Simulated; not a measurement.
# Ge2LiRu2, PBE: a self-consistent calculation at fixed positions

Program: an electronic-structure code (development build), plane waves with its own PAW datasets. The cell is a known structure type with other elements put in, then strained and with its atoms displaced. It was generated, and needn't be a real material.

## Input

Lengths are in Å, energies in eV and positions fractional. Keys for the starting density, mixing and convergence are left out.

```yaml
crystal:
  lattice:
    - [-0.002669, 3.92402, 0.003496]
    - [3.920439, -0.002669, -0.000406]
    - [1.959359, 1.9566, -4.562997]
  atoms:
    - { symbol: Ge, position: [0.364603, 0.380875, 0.245315] }
    - { symbol: Ge, position: [0.625152, 0.626651, 0.722656] }
    - { symbol: Li, position: [0.006749, 0.021738, 0.994603] }
    - { symbol: Ru, position: [0.77616, 0.253872, 0.518917], spin: 2, spin_axis: [0.28855, 0.68178, -0.67224] }
    - { symbol: Ru, position: [0.2589, 0.717308, 0.528992], spin: 2, spin_axis: [-0.39071, 0.14187, 0.90952] }
kpoints:
  mp_grid: { grid: [5, 5, 4], shift: [0.5, 0.5, 0.5] }
magnetization:
  noncollinear: true
  spin_orbit: false
scf:
  occupations: { method: gaussian, width: 0.037 }
hamiltonian:
  pseudopotentials: { kind: paw }
  xc: pbe
basis:
  ecutwfc: 420
```

## Result

- Free energy: -20549.0968 eV per cell, -4109.8194 eV per atom (its zero depends on the PAW datasets)
- Energy extrapolated to zero smearing: -20549.0957 eV per cell
- Valence electrons: 63
- k-points at the start of the run: 50
- Spin: spinor wavefunctions, with every site's spin moment under 0.01 μB

Electrons near each atom are the smooth valence density's integral over a sphere (radii in Å: Ge 1.40, Li 1.40, Ru 1.40). The spheres may overlap, only waves up to 11 Å⁻¹ are summed, and the values aren't ionic charges.

| Atom | Electrons |
|---|---|
| Ge 1 | 13.90 |
| Ge 2 | 14.90 |
| Li 3 | 2.67 |
| Ru 4 | 16.01 |
| Ru 5 | 16.01 |

Long-wave Fourier components of the smooth valence density, as its integral over the cell times exp(-iG·r), in electrons:

| h k l | d, Å | Re | Im |
|---|---|---|---|
| 0 0 1 | 4.564 | -24.6 | 3.76 |
| 1 0 0 | 3.607 | -11.3 | -0.67 |
| 1 0 1 | 3.603 | -12.8 | -1.79 |
| 0 1 1 | 3.603 | -9.77 | -1.39 |
| 0 1 0 | 3.602 | -15.8 | -0.15 |
| 1 -1 0 | 2.775 | 2.58 | 4.85 |
| 1 1 1 | 2.772 | 2.52 | 4.84 |
| 1 0 -1 | 2.407 | 13.4 | -1.03 |
| 0 1 2 | 2.404 | 14.3 | 2.46 |
| 0 1 -1 | 2.404 | 16.3 | -1.29 |
| 1 0 2 | 2.403 | 14.3 | 3.15 |
| 1 -1 -1 | 2.373 | 14.5 | -0.61 |
| 1 1 0 | 2.370 | 16.0 | -0.65 |
| 1 -1 1 | 2.370 | 15.2 | -4.98 |

This state isn't known to be the ground state.
